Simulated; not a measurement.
# Fe2Se8Sc4, a composed functional: a self-consistent calculation at fixed positions

Program: an electronic-structure code (development build), plane waves with its own PAW datasets. The cell is a known structure type with other elements put in, then strained and with its atoms displaced. It was generated, and needn't be a real material.

## Input

Lengths are in Å, energies in eV and positions fractional. Keys for the starting density, mixing and convergence are left out.

```yaml
crystal:
  lattice:
    - [0.218756, 5.428592, 5.446178]
    - [5.909189, 0.032499, 5.632435]
    - [5.713913, 5.419573, 0.227775]
  atoms:
    - { symbol: Fe, position: [0.005279, 0.011766, 0.994898] }
    - { symbol: Fe, position: [0.258577, 0.250024, 0.240494] }
    - { symbol: Se, position: [0.374882, 0.371449, 0.388151] }
    - { symbol: Se, position: [0.403003, 0.852362, 0.873727] }
    - { symbol: Se, position: [0.381562, 0.390068, 0.835666] }
    - { symbol: Se, position: [0.859232, 0.428846, 0.862] }
    - { symbol: Se, position: [0.853117, 0.356165, 0.409215] }
    - { symbol: Se, position: [0.873916, 0.869893, 0.873671] }
    - { symbol: Se, position: [0.391037, 0.860434, 0.375171] }
    - { symbol: Se, position: [0.880484, 0.865085, 0.378221] }
    - { symbol: Sc, position: [0.634339, 0.620978, 0.615359] }
    - { symbol: Sc, position: [0.117497, 0.620737, 0.641347] }
    - { symbol: Sc, position: [0.616727, 0.627382, 0.141052] }
    - { symbol: Sc, position: [0.634175, 0.138597, 0.604509] }
kpoints:
  mp_grid: { grid: [3, 3, 3], shift: [0.0, 0.5, 0.5] }
magnetization:
  spin_polarized: false
scf:
  occupations: { method: fermi_dirac, width: 0.0203 }
  lower_state_search: "off"
hamiltonian:
  pseudopotentials: { kind: paw }
  xc: { exchange: pbe, correlation: pbe }
basis:
  ecutwfc: 420
```

## Result

- Free energy: -61268.9045 eV per cell, -4376.3503 eV per atom (its zero depends on the PAW datasets)
- Energy extrapolated to zero smearing: -61268.8934 eV per cell
- Valence electrons: 204
- k-points at the start of the run: 14
- Spin: not polarised

Electrons near each atom are the smooth valence density's integral over a sphere (radii in Å: Fe 1.40, Se 1.40, Sc 1.40). The spheres may overlap, only waves up to 11 Å⁻¹ are summed, and the values aren't ionic charges.

| Atom | Electrons |
|---|---|
| Fe 1 | 15.27 |
| Fe 2 | 15.27 |
| Se 3 | 15.10 |
| Se 4 | 15.08 |
| Se 5 | 15.18 |
| Se 6 | 15.18 |
| Se 7 | 15.20 |
| Se 8 | 15.06 |
| Se 9 | 15.11 |
| Se 10 | 15.12 |
| Sc 11 | 9.63 |
| Sc 12 | 9.69 |
| Sc 13 | 9.59 |
| Sc 14 | 9.63 |

Long-wave Fourier components of the smooth valence density, as its integral over the cell times exp(-iG·r), in electrons:

| h k l | d, Å | Re | Im |
|---|---|---|---|
| 1 1 1 | 6.537 | -4.11 | -3.17 |
| 0 1 0 | 6.485 | -5.31 | 3.69 |
| 1 0 0 | 6.209 | -3.94 | 4.23 |
| 0 0 1 | 6.193 | -5.70 | 4.45 |
| 0 1 1 | 5.690 | 0.71 | -1.01 |
| 1 1 0 | 5.414 | 0.85 | -0.09 |
| 1 0 1 | 5.408 | 0.10 | 0.13 |
| 1 2 1 | 4.077 | 27.3 | 7.12 |
| 1 1 2 | 3.927 | 26.4 | -6.00 |
| 1 -1 0 | 3.912 | 27.5 | -1.08 |
| 2 1 1 | 3.840 | 25.7 | -3.79 |
| 0 1 -1 | 3.812 | 26.5 | 14.1 |
| 1 0 -1 | 3.784 | 26.6 | -5.11 |
| 1 2 2 | 3.479 | 17.9 | -17.3 |

This state isn't known to be the ground state.
